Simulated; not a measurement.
# TbGaNi2, a composed functional: a self-consistent calculation at fixed positions

Program: an electronic-structure code (development build), plane waves with its own PAW datasets. The cell is a known structure type with other elements put in, then strained and with its atoms displaced. It was generated, and needn't be a real material.

## Input

Lengths are in Å, energies in eV and positions fractional. Keys for the starting density, mixing and convergence are left out.

```yaml
crystal:
  lattice:
    - [-0.023413, 3.24232, 3.196644]
    - [3.150601, -0.016866, 3.190097]
    - [3.210286, 3.295459, -0.076551]
  atoms:
    - { symbol: Tb, position: [0.512282, 0.448292, 0.550971] }
    - { symbol: Ga, position: [0.008117, 0.005648, 0.002114] }
    - { symbol: Ni, position: [0.250298, 0.241805, 0.267481] }
    - { symbol: Ni, position: [0.660313, 0.757514, 0.805213] }
kpoints:
  mp_grid: { grid: [5, 5, 5], shift: [0.0, 0.0, 0.5] }
magnetization:
  spin_polarized: false
scf:
  occupations: { method: fermi_dirac, width: 0.0582 }
  lower_state_search: "off"
hamiltonian:
  pseudopotentials: { kind: paw }
  xc: { exchange: { slater: 0.36, rpbe: 0.64 }, correlation: lda }
basis:
  ecutwfc: 420
```

## Result

- Free energy: -25377.3336 eV per cell, -6344.3334 eV per atom (its zero depends on the PAW datasets)
- Energy extrapolated to zero smearing: -25377.1552 eV per cell
- Valence electrons: 68
- k-points at the start of the run: 63
- Spin: not polarised

Electrons near each atom are the smooth valence density's integral over a sphere (radii in Å: Tb 1.40, Ga 1.40, Ni 1.38). The spheres may overlap, only waves up to 11 Å⁻¹ are summed, and the values aren't ionic charges.

| Atom | Electrons |
|---|---|
| Tb 1 | 17.10 |
| Ga 2 | 11.99 |
| Ni 3 | 17.47 |
| Ni 4 | 17.55 |

Long-wave Fourier components of the smooth valence density, as its integral over the cell times exp(-iG·r), in electrons:

| h k l | d, Å | Re | Im |
|---|---|---|---|
| 0 0 1 | 3.806 | 0.71 | 3.37 |
| 1 0 0 | 3.725 | -11.4 | -1.79 |
| 0 1 0 | 3.713 | -1.18 | -4.67 |
| 1 1 1 | 3.688 | 0.06 | 0.16 |
| 1 0 1 | 3.277 | -7.04 | -6.93 |
| 1 1 0 | 3.230 | -5.04 | -5.50 |
| 0 1 1 | 3.191 | -5.41 | 5.84 |
| 0 1 -1 | 2.325 | 38.0 | 10.7 |
| 1 0 -1 | 2.300 | 35.3 | 12.4 |
| 1 1 2 | 2.299 | 39.0 | -8.38 |
| 2 1 1 | 2.276 | 36.6 | 4.56 |
| 1 -1 0 | 2.274 | 36.9 | 2.39 |
| 1 2 1 | 2.242 | 38.9 | 2.49 |
| 1 0 2 | 1.991 | 2.09 | 4.35 |

This state isn't known to be the ground state.
